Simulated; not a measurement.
# Ca4Ga4Pt4, PBE: a self-consistent calculation at fixed positions

Program: an electronic-structure code (development build), plane waves with its own PAW datasets. The cell matches entry 1527281 of the Crystallography Open Database, at 1.041 times its volume per atom.

## Input

Lengths are in Å, energies in eV and positions fractional. Keys for the starting density, mixing and convergence are left out.

```yaml
crystal:
  lattice:
    - [7.280372, 0.0, 0.0]
    - [0.0, 4.488414, 0.0]
    - [0.0, 0.0, 7.696885]
  atoms:
    - { symbol: Ca, position: [0.0088, 0.25, 0.6911] }
    - { symbol: Ca, position: [0.4912, 0.75, 0.1911] }
    - { symbol: Ca, position: [0.5088, 0.25, 0.8089] }
    - { symbol: Ca, position: [0.9912, 0.75, 0.3089] }
    - { symbol: Ga, position: [0.1704, 0.25, 0.0788] }
    - { symbol: Ga, position: [0.3296, 0.75, 0.5788] }
    - { symbol: Ga, position: [0.6704, 0.25, 0.4212] }
    - { symbol: Ga, position: [0.8296, 0.75, 0.9212] }
    - { symbol: Pt, position: [0.2983, 0.25, 0.4014] }
    - { symbol: Pt, position: [0.2017, 0.75, 0.9014] }
    - { symbol: Pt, position: [0.7983, 0.25, 0.0986] }
    - { symbol: Pt, position: [0.7017, 0.75, 0.5986] }
kpoints:
  mp_grid: { grid: [3, 4, 3], shift: [0.0, 0.5, 0.0] }
magnetization:
  spin_polarized: false
scf:
  occupations: { method: fermi_dirac }
  lower_state_search: "off"
hamiltonian:
  pseudopotentials: { kind: paw }
  xc: pbe
basis:
  ecutwfc: 420
```

## Result

- Free energy: -72502.5710 eV per cell, -6041.8809 eV per atom (its zero depends on the PAW datasets)
- Energy extrapolated to zero smearing: -72502.4501 eV per cell
- Valence electrons: 164
- k-points at the start of the run: 8
- Spin: not polarised

Electrons near each atom are the smooth valence density's integral over a sphere (radii in Å: Ca 1.40, Ga 1.40, Pt 1.40). The spheres may overlap, only waves up to 11 Å⁻¹ are summed, and the values aren't ionic charges.

| Atom | Electrons |
|---|---|
| Ca 1 | 8.49 |
| Ca 2 | 8.49 |
| Ca 3 | 8.49 |
| Ca 4 | 8.49 |
| Ga 5 | 12.05 |
| Ga 6 | 12.05 |
| Ga 7 | 12.05 |
| Ga 8 | 12.05 |
| Pt 9 | 16.98 |
| Pt 10 | 16.98 |
| Pt 11 | 16.98 |
| Pt 12 | 16.98 |

Long-wave Fourier components of the smooth valence density, as its integral over the cell times exp(-iG·r), in electrons:

| h k l | d, Å | Re | Im |
|---|---|---|---|
| 1 0 1 | 5.289 | 22.5 | 0.00 |
| 1 0 -1 | 5.289 | 22.5 | 0.00 |
| 0 1 1 | 3.877 | -25.0 | 0.00 |
| 0 1 -1 | 3.877 | 25.0 | 0.00 |
| 0 0 2 | 3.848 | 19.6 | 0.00 |
| 2 0 0 | 3.640 | -37.7 | 0.00 |
| 1 1 1 | 3.422 | 8.33 | 0.00 |
| 1 1 -1 | 3.422 | 8.33 | 0.00 |
| 1 -1 1 | 3.422 | -8.33 | 0.00 |
| 1 -1 -1 | 3.422 | -8.33 | 0.00 |
| 1 0 2 | 3.402 | 14.4 | 0.00 |
| 1 0 -2 | 3.402 | -14.4 | 0.00 |
| 2 0 1 | 3.291 | 2.86 | 0.00 |
| 2 0 -1 | 3.291 | -2.86 | 0.00 |

This state isn't known to be the ground state.
